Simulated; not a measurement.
# Fe, r2SCAN with spin-orbit coupling: a self-consistent calculation at fixed positions

Program: an electronic-structure code (development build), plane waves with its own PAW datasets. The cell is a known structure type with other elements put in, then strained and with its atoms displaced. It was generated, and needn't be a real material.

## Input

Lengths are in Å, energies in eV and positions fractional. Keys for the starting density, mixing and convergence are left out.

```yaml
crystal:
  lattice:
    - [-1.436611, 1.405301, 1.442054]
    - [1.415329, -1.405266, 1.420737]
    - [1.442192, 1.410848, -1.442019]
  atoms:
    - { symbol: Fe, position: [0.991554, 0.015403, 0.010188], spin: 4, spin_axis: [0.58156, 0.56892, -0.58149] }
kpoints:
  mp_grid: { grid: [9, 9, 9], shift: [0.0, 0.5, 0.0] }
magnetization:
  noncollinear: true
  spin_orbit: true
scf:
  occupations: { method: cold, width: 0.1632 }
hamiltonian:
  pseudopotentials: { kind: paw_fr }
  xc: r2scan
basis:
  ecutwfc: 500
```

## Result

- Free energy: -4484.6378 eV per cell, -4484.6378 eV per atom (its zero depends on the PAW datasets)
- Energy extrapolated to zero smearing: -4484.6385 eV per cell
- Valence electrons: 16
- k-points at the start of the run: 365
- Spin: spinor wavefunctions
- Total spin moment of the cell: about (1.5, 1.5, -1.5) μB

Electrons near each atom are the smooth valence density's integral over a sphere (radii in Å: Fe 1.40). The spheres may overlap, only waves up to 11 Å⁻¹ are summed, and the values aren't ionic charges. The spin moments are the program's own, under a smooth weight round each atom that overlaps its neighbours', so an atom can show some of a neighbour's spin and they needn't add up to the total.

| Atom | Electrons | Spin moment (x, y, z), μB |
|---|---|---|
| Fe 1 | 15.95 | 1.54, 1.50, -1.54 |

Long-wave Fourier components of the smooth valence density, as the integral over the cell of the density times exp(-iG·r), in electrons:

| h k l | d, Å | Re | Im |
|---|---|---|---|
| 1 0 -1 | 2.038 | 8.45 | 0.99 |
| 0 0 1 | 2.010 | 8.38 | -0.54 |
| 1 0 0 | 2.008 | 8.37 | 0.45 |
| 0 1 -1 | 2.007 | 8.38 | -0.28 |
| 0 1 0 | 2.007 | 8.34 | -0.81 |
| 1 -1 0 | 2.002 | 8.26 | 1.25 |
| 1 1 -1 | 1.431 | 5.53 | 0.11 |
| 1 -1 -1 | 1.429 | 5.39 | 1.17 |
| 1 -1 1 | 1.408 | 5.37 | 0.46 |
| 1 1 -2 | 1.172 | 3.78 | 0.32 |
| 1 0 -2 | 1.171 | 3.73 | 0.68 |
| 2 0 -1 | 1.170 | 3.73 | 0.64 |
| 2 -1 -1 | 1.168 | 3.63 | 0.99 |
| 1 1 0 | 1.160 | 3.70 | -0.16 |

This state isn't known to be the ground state.
